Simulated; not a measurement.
# Ni2, LDA: a self-consistent calculation at fixed positions

Program: an electronic-structure code (development build), plane waves with its own PAW datasets. The cell is a known structure type with other elements put in, at an estimated volume. It was generated, and needn't be a real material.

## Input

Lengths are in Å, energies in eV and positions fractional. Keys for the starting density, mixing and convergence are left out.

```yaml
crystal:
  lattice:
    - [2.58404901, 0.02426223, -0.04087152]
    - [0.01383913, 2.49750707, 0.07868265]
    - [0.13338172, 0.04986944, 3.55202113]
  atoms:
    - { symbol: Ni, position: [0.003563066, 0.993198592, 0.022380333], spin: 1.5, spin_axis: [0.72441, -0.58807, 0.35973] }
    - { symbol: Ni, position: [0.494170424, 0.537494528, 0.495440835], spin: 1.5, spin_axis: [-0.23986, 0.81072, -0.53403] }
kpoints:
  mp_grid: { grid: [7, 7, 5], shift: [0.0, 0.5, 0.5] }
magnetization:
  noncollinear: true
  spin_orbit: false
scf:
  occupations: { method: fermi_dirac }
hamiltonian:
  pseudopotentials: { kind: paw }
  xc: lda
basis:
  ecutwfc: 420
```

## Result

The moments were held by a constraint that the input above leaves out: spin_locking {"lock_directions": true}.

- Free energy: -11546.4252 eV per cell, -5773.2126 eV per atom (its zero depends on the PAW datasets)
- Energy extrapolated to zero smearing: -11546.3345 eV per cell
- Valence electrons: 36
- k-points at the start of the run: 123
- Spin: spinor wavefunctions, with every site's spin moment under 0.01 μB

Electrons near each atom are the smooth valence density's integral over a sphere (radii in Å: Ni 1.38). The spheres may overlap, only waves up to 11 Å⁻¹ are summed, and the values aren't ionic charges.

| Atom | Electrons |
|---|---|
| Ni 1 | 17.82 |
| Ni 2 | 17.82 |

Long-wave Fourier components of the smooth valence density, as its integral over the cell times exp(-iG·r), in electrons:

| h k l | d, Å | Re | Im |
|---|---|---|---|
| 0 0 1 | 3.550 | -0.14 | -2.48 |
| 1 0 0 | 2.584 | 0.01 | -0.74 |
| 0 1 0 | 2.496 | 0.33 | 3.40 |
| 1 0 1 | 2.110 | 21.6 | -1.06 |
| 0 1 1 | 2.087 | 21.3 | -3.27 |
| 1 0 -1 | 2.068 | 21.4 | 1.35 |
| 0 1 -1 | 2.000 | 20.3 | -0.82 |
| 1 1 0 | 1.807 | 18.9 | -1.69 |
| 1 -1 0 | 1.783 | 18.5 | 1.92 |
| 0 0 2 | 1.775 | 18.4 | -2.07 |
| 1 1 1 | 1.643 | 0.06 | 0.43 |
| 1 -1 -1 | 1.605 | 0.23 | -1.40 |
| 1 -1 1 | 1.582 | 0.20 | -4.16 |
| 1 1 -1 | 1.580 | 0.11 | 3.20 |
